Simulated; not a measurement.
# GdCo, PBE: a self-consistent calculation at fixed positions

Program: an electronic-structure code (development build), plane waves with its own PAW datasets. The cell is a known structure type with other elements put in, then strained and with its atoms displaced. It was generated, and needn't be a real material.

## Input

Lengths are in Å, energies in eV and positions fractional. Keys for the starting density, mixing and convergence are left out.

```yaml
crystal:
  lattice:
    - [3.243447, 0.026366, -0.073849]
    - [0.026366, 3.285298, -0.013086]
    - [-0.073849, -0.013086, 3.379633]
  atoms:
    - { symbol: Gd, position: [0.5148, 0.535499, 0.516481] }
    - { symbol: Co, position: [0.010837, 0.016073, 0.972999] }
kpoints:
  mp_grid: { grid: [6, 6, 5], shift: [0.0, 0.5, 0.5] }
magnetization:
  spin_polarized: false
scf:
  occupations: { method: fermi_dirac }
  lower_state_search: "off"
hamiltonian:
  pseudopotentials: { kind: paw }
  xc: pbe
basis:
  ecutwfc: 420
```

## Result

- Free energy: -14451.4452 eV per cell, -7225.7226 eV per atom (its zero depends on the PAW datasets)
- Energy extrapolated to zero smearing: -14451.0734 eV per cell
- Valence electrons: 35
- k-points at the start of the run: 90
- Spin: not polarised

Electrons near each atom are the smooth valence density's integral over a sphere (radii in Å: Gd 1.40, Co 1.39). The spheres may overlap, only waves up to 11 Å⁻¹ are summed, and the values aren't ionic charges.

| Atom | Electrons |
|---|---|
| Gd 1 | 16.08 |
| Co 2 | 16.59 |

Long-wave Fourier components of the smooth valence density, as its integral over the cell times exp(-iG·r), in electrons:

| h k l | d, Å | Re | Im |
|---|---|---|---|
| 0 0 1 | 3.377 | 1.67 | 3.48 |
| 0 1 0 | 3.285 | 2.09 | 1.19 |
| 1 0 0 | 3.241 | 1.93 | 0.15 |
| 1 0 -1 | 2.392 | 19.0 | -2.51 |
| 0 1 -1 | 2.363 | 18.7 | -3.90 |
| 0 1 1 | 2.346 | 18.5 | -1.86 |
| 1 1 0 | 2.326 | 18.3 | -4.32 |
| 1 -1 0 | 2.289 | 18.5 | 1.38 |
| 1 0 1 | 2.288 | 18.3 | -0.46 |
| 1 1 -1 | 1.949 | 2.59 | -1.76 |
| 1 -1 -1 | 1.918 | 3.09 | -2.68 |
| 1 1 1 | 1.883 | 3.57 | 2.44 |
| 1 -1 1 | 1.872 | 2.88 | 1.65 |
| 0 0 2 | 1.688 | 12.3 | 1.72 |

This state isn't known to be the ground state.
